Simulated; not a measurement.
# GeSi, r2SCANh: a self-consistent calculation at fixed positions

Program: an electronic-structure code (development build), plane waves with its own PAW datasets. The cell is a known structure type with other elements put in, at an estimated volume. It was generated, and needn't be a real material.

## Input

Lengths are in Å, energies in eV and positions fractional. Keys for the starting density, mixing and convergence are left out.

```yaml
crystal:
  lattice:
    - [0.0, 2.721818, 2.721818]
    - [2.721818, 0.0, 2.721818]
    - [2.721818, 2.721818, 0.0]
  atoms:
    - { symbol: Ge, position: [0.0, 0.0, 0.0] }
    - { symbol: Si, position: [0.25, 0.25, 0.25] }
kpoints:
  mp_grid: { grid: [3, 3, 3], shift: [0, 0, 0] }
magnetization:
  spin_polarized: false
scf:
  occupations: { method: methfessel_paxton, width: 0.1484 }
hamiltonian:
  pseudopotentials: { kind: paw }
  xc: r2scanh
basis:
  ecutwfc: 500
```

## Result

The hybrid ran on the mesh above. Its free energy and density were then corrected to a 6×6×6 mesh, by adding the change that an r2SCAN run showed between the two meshes.

- Free energy: -4941.4481 eV per cell, -2470.7241 eV per atom (its zero depends on the PAW datasets)
- Valence electrons: 18
- k-points at the start of the run: 4
- Spin: not polarised

Electrons near each atom are the smooth valence density's integral over a sphere (radii in Å: Ge 1.40, Si 1.40). The spheres may overlap, only waves up to 11 Å⁻¹ are summed, and the values aren't ionic charges.

| Atom | Electrons |
|---|---|
| Ge 1 | 13.33 |
| Si 2 | 3.54 |

Long-wave Fourier components of the smooth valence density, as the integral over the cell of the density times exp(-iG·r), in electrons:

| h k l | d, Å | Re | Im |
|---|---|---|---|
| 0 0 1 | 3.143 | 10.0 | -1.24 |
| 0 1 0 | 3.143 | 10.0 | -1.24 |
| 1 0 0 | 3.143 | 10.0 | -1.24 |
| 1 1 1 | 3.143 | 10.0 | 1.24 |
| 0 1 1 | 2.722 | 8.37 | 0.00 |
| 1 0 1 | 2.722 | 8.37 | 0.00 |
| 1 1 0 | 2.722 | 8.37 | 0.00 |
| 0 1 -1 | 1.925 | 7.00 | 0.00 |
| 1 0 -1 | 1.925 | 7.00 | 0.00 |
| 1 1 2 | 1.925 | 7.00 | 0.00 |
| 1 2 1 | 1.925 | 7.00 | 0.00 |
| 1 -1 0 | 1.925 | 7.00 | 0.00 |
| 2 1 1 | 1.925 | 7.00 | 0.00 |
| 0 1 2 | 1.641 | 6.05 | -0.24 |

This state isn't known to be the ground state.
